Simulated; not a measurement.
# Sn4Ga9, r2SCAN: a self-consistent calculation at fixed positions

Program: an electronic-structure code (development build), plane waves with its own PAW datasets. The cell is a crystal's, with a point defect. It was generated, and needn't be a real material.

## Input

Lengths are in Å, energies in eV and positions fractional. Keys for the starting density, mixing and convergence are left out.

```yaml
crystal:
  lattice:
    - [9.550019, -0.149706, -0.04485]
    - [-0.149706, 9.192925, 0.106565]
    - [-0.013468, 0.032, 2.867753]
  atoms:
    - { symbol: Sn, position: [0.323467, 0.820016, 0.51481] }
    - { symbol: Sn, position: [0.183585, 0.324487, 0.50691] }
    - { symbol: Sn, position: [0.678857, 0.179698, 0.493452] }
    - { symbol: Sn, position: [0.820772, 0.684571, 0.491291] }
    - { symbol: Ga, position: [0.292765, 0.556433, 0.997364] }
    - { symbol: Ga, position: [0.427662, 0.295202, 0.998865] }
    - { symbol: Ga, position: [0.703718, 0.445239, 0.97056] }
    - { symbol: Ga, position: [0.560373, 0.70467, 0.979825] }
    - { symbol: Ga, position: [0.946705, 0.210528, 0.981571] }
    - { symbol: Ga, position: [0.198478, 0.063846, 0.002475] }
    - { symbol: Ga, position: [0.05883, 0.793963, 0.004171] }
    - { symbol: Ga, position: [0.497829, 0.99528, 0.004428] }
    - { symbol: Ga, position: [0.000113, 0.498582, 0.013425] }
kpoints:
  mp_grid: { grid: [2, 2, 6], shift: [0.0, 0.0, 0.5] }
magnetization:
  spin_polarized: false
scf:
  occupations: { method: fermi_dirac }
  lower_state_search: "off"
hamiltonian:
  pseudopotentials: { kind: paw }
  xc: r2scan
basis:
  ecutwfc: 500
```

## Result

- Free energy: -58260.3667 eV per cell, -4481.5667 eV per atom (its zero depends on the PAW datasets)
- Energy extrapolated to zero smearing: -58260.2546 eV per cell
- Valence electrons: 173
- k-points at the start of the run: 12
- Spin: not polarised

Electrons near each atom are the smooth valence density's integral over a sphere (radii in Å: Sn 1.40, Ga 1.40). The spheres may overlap, only waves up to 11 Å⁻¹ are summed, and the values aren't ionic charges.

| Atom | Electrons |
|---|---|
| Sn 1 | 12.47 |
| Sn 2 | 12.55 |
| Sn 3 | 12.36 |
| Sn 4 | 12.39 |
| Ga 5 | 12.07 |
| Ga 6 | 12.00 |
| Ga 7 | 12.03 |
| Ga 8 | 11.96 |
| Ga 9 | 11.99 |
| Ga 10 | 12.00 |
| Ga 11 | 11.97 |
| Ga 12 | 12.11 |
| Ga 13 | 12.11 |

Long-wave Fourier components of the smooth valence density, as its integral over the cell times exp(-iG·r), in electrons:

| h k l | d, Å | Re | Im |
|---|---|---|---|
| 1 0 0 | 9.546 | -2.85 | -13.4 |
| 0 1 0 | 9.188 | -12.4 | -4.22 |
| 1 -1 0 | 6.728 | -13.1 | -7.60 |
| 1 1 0 | 6.517 | -9.25 | -12.0 |
| 2 0 0 | 4.773 | -1.54 | -5.65 |
| 0 2 0 | 4.594 | -18.5 | -5.83 |
| 2 -1 0 | 4.292 | 16.7 | -9.92 |
| 1 -2 0 | 4.192 | -19.4 | -4.61 |
| 2 1 0 | 4.181 | 2.65 | -1.11 |
| 1 2 0 | 4.089 | 13.6 | -9.21 |
| 2 -2 0 | 3.364 | -8.29 | -11.2 |
| 2 2 0 | 3.259 | -7.26 | -0.05 |
| 3 0 0 | 3.182 | 9.86 | 4.49 |
| 0 3 0 | 3.063 | -5.14 | -8.69 |

This state isn't known to be the ground state.
